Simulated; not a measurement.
# O6Se4Co4La4, PBE +U: a self-consistent calculation at fixed positions

Program: an electronic-structure code (development build), plane waves with its own PAW datasets. The cell matches entry 4102406 of the Crystallography Open Database, at 1.000 times its volume per atom.

## Input

Lengths are in Å, energies in eV and positions fractional. Keys for the starting density, mixing and convergence are left out.

```yaml
crystal:
  lattice:
    - [-2.03454327, 2.03451327, 9.20811175]
    - [4.06908653, -4.06902654, 18.41622351]
    - [2.03454327, 2.03451327, -9.20811175]
  atoms:
    - { symbol: O, position: [0.25, 0.375, 0.5] }
    - { symbol: O, position: [0.25, 0.875, 0.5] }
    - { symbol: O, position: [0.75, 0.125, 0.5] }
    - { symbol: O, position: [0.75, 0.625, 0.5] }
    - { symbol: O, position: [0.5, 0.25, 0.0] }
    - { symbol: O, position: [0.5, 0.75, 0.0] }
    - { symbol: Se, position: [0.09533, 0.047665, 0.0] }
    - { symbol: Se, position: [0.09533, 0.547665, 0.0] }
    - { symbol: Se, position: [0.90467, 0.452335, 0.0] }
    - { symbol: Se, position: [0.90467, 0.952335, 0.0] }
    - { symbol: Co, position: [0.0, 0.25, 0.5] }
    - { symbol: Co, position: [0.0, 0.75, 0.5] }
    - { symbol: Co, position: [0.5, 0.0, 0.5] }
    - { symbol: Co, position: [0.5, 0.5, 0.5] }
    - { symbol: La, position: [0.6837, 0.34185, 0.0] }
    - { symbol: La, position: [0.6837, 0.84185, 0.0] }
    - { symbol: La, position: [0.3163, 0.15815, 0.0] }
    - { symbol: La, position: [0.3163, 0.65815, 0.0] }
kpoints:
  mp_grid: { grid: [5, 3, 6], shift: [0.0, 0.5, 0.5] }
magnetization:
  spin_polarized: true
scf:
  occupations: { method: fermi_dirac }
hamiltonian:
  pseudopotentials: { kind: paw }
  xc: pbe
  hubbard:
    projectors: all-electron-ortho-atomic
    sites: [{ species: Co, l: d, u: 4.67, j: 0.82 }]
basis:
  ecutwfc: 420
```

## Result

- Free energy: -70800.9945 eV per cell, -3933.3886 eV per atom (its zero depends on the PAW datasets)
- Energy extrapolated to zero smearing: -70800.9944 eV per cell
- Valence electrons: 212
- k-points at the start of the run: 45 (the crystal's symmetry wasn't imposed)
- Spin: collinear

Electrons near each atom are the smooth valence density's integral over a sphere (radii in Å: O 0.95, Se 1.40, Co 1.39, La 1.40). The spheres may overlap, only waves up to 11 Å⁻¹ are summed, and the values aren't ionic charges. The spin moments are the program's own, from other spheres that don't overlap.

| Atom | Electrons | Spin moment, μB |
|---|---|---|
| O 1 | 5.71 | 0.00 |
| O 2 | 5.71 | 0.01 |
| O 3 | 5.71 | 0.01 |
| O 4 | 5.71 | 0.00 |
| O 5 | 5.70 | 0.09 |
| O 6 | 5.70 | 0.09 |
| Se 7 | 15.13 | 0.10 |
| Se 8 | 15.12 | 0.01 |
| Se 9 | 15.12 | 0.01 |
| Se 10 | 15.13 | 0.10 |
| Co 11 | 16.27 | 2.46 |
| Co 12 | 16.27 | 2.46 |
| Co 13 | 16.28 | 2.44 |
| Co 14 | 16.28 | -2.42 |
| La 15 | 8.27 | 0.01 |
| La 16 | 8.27 | 0.01 |
| La 17 | 8.27 | 0.01 |
| La 18 | 8.27 | 0.01 |

Long-wave Fourier components of the smooth valence density, as its integral over the cell times exp(-iG·r), in electrons:

| h k l | d, Å | Re | Im |
|---|---|---|---|
| 1 2 -1 | 9.208 | 49.7 | 0.00 |
| 2 4 -2 | 4.604 | 48.9 | 0.00 |
| 0 2 0 | 3.973 | 22.3 | 0.00 |
| 1 0 -1 | 3.973 | 22.3 | 0.00 |
| 0 2 -1 | 3.973 | 22.3 | 0.00 |
| 1 0 0 | 3.973 | 22.3 | 0.00 |
| 1 4 -1 | 3.392 | -1.67 | 0.00 |
| 2 2 -2 | 3.392 | -1.66 | 0.00 |
| 1 4 -2 | 3.392 | -1.68 | 0.00 |
| 2 2 -1 | 3.392 | -1.69 | 0.00 |
| 3 6 -3 | 3.069 | 14.5 | 0.00 |
| 1 -2 0 | 2.877 | -0.20 | 0.00 |
| 0 0 1 | 2.877 | -0.20 | 0.00 |
| 0 4 -1 | 2.746 | -16.2 | 0.00 |

This state isn't known to be the ground state.
